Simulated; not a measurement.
# Pd6Pb6, RPBE: a self-consistent calculation at fixed positions

Program: an electronic-structure code (development build), plane waves with its own PAW datasets. The cell is a slab in vacuum. It was generated, and needn't be a real material.

## Input

Lengths are in Å, energies in eV and positions fractional. Keys for the starting density, mixing and convergence are left out.

```yaml
crystal:
  lattice:
    - [6.999984, 0.0, 0.0]
    - [3.694125, -6.204177, 0.0]
    - [0.0, 0.0, 16.760441]
  atoms:
    - { symbol: Pd, position: [0.07755, 0.944176, 0.143048] }
    - { symbol: Pd, position: [0.932935, 0.054268, 0.334713] }
    - { symbol: Pb, position: [0.975154, 0.681773, 0.018711] }
    - { symbol: Pb, position: [0.966299, 0.354584, 0.215859] }
    - { symbol: Pb, position: [0.323997, 0.965944, 0.032126] }
    - { symbol: Pb, position: [0.686522, 0.002332, 0.221995] }
    - { symbol: Pb, position: [0.74019, 0.270611, 0.078539] }
    - { symbol: Pb, position: [0.257651, 0.702747, 0.243127] }
    - { symbol: Pd, position: [0.317543, 0.45315, 0.139291] }
    - { symbol: Pd, position: [0.71431, 0.534754, 0.317209] }
    - { symbol: Pd, position: [0.59407, 0.658967, 0.139307] }
    - { symbol: Pd, position: [0.410714, 0.347801, 0.328209] }
kpoints:
  mp_grid: { grid: [3, 3, 1], shift: [0.5, 0.5, 0.0] }
magnetization:
  spin_polarized: false
scf:
  occupations: { method: fermi_dirac, width: 0.0137 }
  lower_state_search: "off"
hamiltonian:
  pseudopotentials: { kind: paw }
  xc: rpbe
basis:
  ecutwfc: 420
```

## Result

- Free energy: -113407.9705 eV per cell, -9450.6642 eV per atom (its zero depends on the PAW datasets)
- Energy extrapolated to zero smearing: -113407.9676 eV per cell
- Valence electrons: 192
- k-points at the start of the run: 5
- Spin: not polarised

Electrons near each atom are the smooth valence density's integral over a sphere (radii in Å: Pd 1.40, Pb 1.40). The spheres may overlap, only waves up to 11 Å⁻¹ are summed, and the values aren't ionic charges.

| Atom | Electrons |
|---|---|
| Pd 1 | 17.71 |
| Pd 2 | 17.11 |
| Pb 3 | 11.86 |
| Pb 4 | 12.22 |
| Pb 5 | 11.99 |
| Pb 6 | 11.99 |
| Pb 7 | 12.15 |
| Pb 8 | 12.47 |
| Pd 9 | 17.35 |
| Pd 10 | 17.29 |
| Pd 11 | 17.32 |
| Pd 12 | 17.09 |

Long-wave Fourier components of the smooth valence density, as the integral over the cell of the density times exp(-iG·r), in electrons:

| h k l | d, Å | Re | Im |
|---|---|---|---|
| 0 0 1 | 16.760 | 53.9 | -139 |
| 0 0 2 | 8.380 | -43.9 | -37.7 |
| 0 1 0 | 6.204 | -12.7 | 2.50 |
| 1 1 0 | 6.178 | 39.1 | -0.23 |
| 1 0 0 | 6.014 | 3.54 | 5.14 |
| 0 1 1 | 5.818 | -1.24 | 31.6 |
| 0 1 -1 | 5.818 | 6.15 | 3.72 |
| 1 1 1 | 5.796 | 2.66 | -39.8 |
| 1 1 -1 | 5.796 | 1.58 | 29.0 |
| 1 0 1 | 5.661 | 10.6 | -9.39 |
| 1 0 -1 | 5.661 | -3.41 | -10.9 |
| 0 0 3 | 5.587 | 11.8 | -8.00 |
| 0 1 2 | 4.986 | 29.6 | 7.96 |
| 0 1 -2 | 4.986 | -5.06 | 7.83 |

This state isn't known to be the ground state.
